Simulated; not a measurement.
# Tl2Ti2P2S10, PBEsol: a self-consistent calculation at fixed positions

Program: an electronic-structure code (development build), plane waves with its own PAW datasets. The cell is strained, with displaced atoms. It was generated, and needn't be a real material.

## Input

Lengths are in Å, energies in eV and positions fractional. Keys for the starting density, mixing and convergence are left out.

```yaml
crystal:
  lattice:
    - [6.09034, 0.000229, 0.000109]
    - [-0.231122, 6.880678, -0.000508]
    - [-1.170067, -2.506213, 8.368123]
  atoms:
    - { symbol: Tl, position: [0.274386, 0.302988, 0.541897] }
    - { symbol: Tl, position: [0.730883, 0.68535, 0.452235] }
    - { symbol: Ti, position: [0.494164, 0.270087, 0.996932] }
    - { symbol: Ti, position: [0.506061, 0.726751, 0.995503] }
    - { symbol: P, position: [0.718617, 0.108293, 0.278335] }
    - { symbol: P, position: [0.271604, 0.893094, 0.72608] }
    - { symbol: S, position: [0.401149, 0.061018, 0.172519] }
    - { symbol: S, position: [0.609859, 0.93618, 0.830419] }
    - { symbol: S, position: [0.338285, 0.542232, 0.130312] }
    - { symbol: S, position: [0.652783, 0.444935, 0.858315] }
    - { symbol: S, position: [0.842614, 0.316525, 0.173997] }
    - { symbol: S, position: [0.159008, 0.694275, 0.831121] }
    - { symbol: S, position: [0.151794, 0.168067, 0.829411] }
    - { symbol: S, position: [0.849631, 0.835092, 0.172313] }
    - { symbol: S, position: [0.772493, 0.193067, 0.509547] }
    - { symbol: S, position: [0.224151, 0.824576, 0.507359] }
kpoints:
  mp_grid: { grid: [3, 3, 2], shift: [0.0, 0.0, 0.5] }
magnetization:
  spin_polarized: false
scf:
  occupations: { method: fermi_dirac, width: 0.043 }
  lower_state_search: "off"
hamiltonian:
  pseudopotentials: { kind: paw }
  xc: pbesol
basis:
  ecutwfc: 420
```

## Result

- Free energy: -37879.0180 eV per cell, -2367.4386 eV per atom (its zero depends on the PAW datasets)
- Energy extrapolated to zero smearing: -37879.0180 eV per cell
- Valence electrons: 120
- k-points at the start of the run: 9
- Spin: not polarised

Electrons near each atom are the smooth valence density's integral over a sphere (radii in Å: Tl 1.40, Ti 1.40, P 1.39, S 1.32). The spheres may overlap, only waves up to 11 Å⁻¹ are summed, and the values aren't ionic charges.

| Atom | Electrons |
|---|---|
| Tl 1 | 11.15 |
| Tl 2 | 11.14 |
| Ti 3 | 11.40 |
| Ti 4 | 11.34 |
| P 5 | 5.80 |
| P 6 | 6.01 |
| S 7 | 5.56 |
| S 8 | 5.47 |
| S 9 | 5.41 |
| S 10 | 5.42 |
| S 11 | 5.43 |
| S 12 | 5.52 |
| S 13 | 5.47 |
| S 14 | 5.42 |
| S 15 | 5.49 |
| S 16 | 5.64 |

Long-wave Fourier components of the smooth valence density, as its integral over the cell times exp(-iG·r), in electrons:

| h k l | d, Å | Re | Im |
|---|---|---|---|
| 0 0 1 | 8.368 | 9.77 | 0.80 |
| 0 1 0 | 6.591 | 0.23 | -0.82 |
| 0 1 -1 | 6.098 | -0.82 | 0.10 |
| 1 0 0 | 6.020 | -25.4 | 0.12 |
| 1 0 -1 | 5.271 | -35.1 | 0.11 |
| 1 -1 0 | 4.619 | 8.49 | -1.69 |
| 0 1 1 | 4.579 | -1.43 | 1.05 |
| 1 0 1 | 4.576 | -5.31 | -0.73 |
| 1 1 -1 | 4.371 | 5.01 | -0.34 |
| 1 1 0 | 4.289 | -3.85 | -0.10 |
| 1 -1 1 | 4.202 | -3.99 | 1.40 |
| 0 0 2 | 4.184 | 21.8 | 0.88 |
| 0 1 -2 | 4.106 | -3.60 | 0.09 |
| 1 -1 -1 | 3.902 | -9.18 | 1.48 |

This state isn't known to be the ground state.
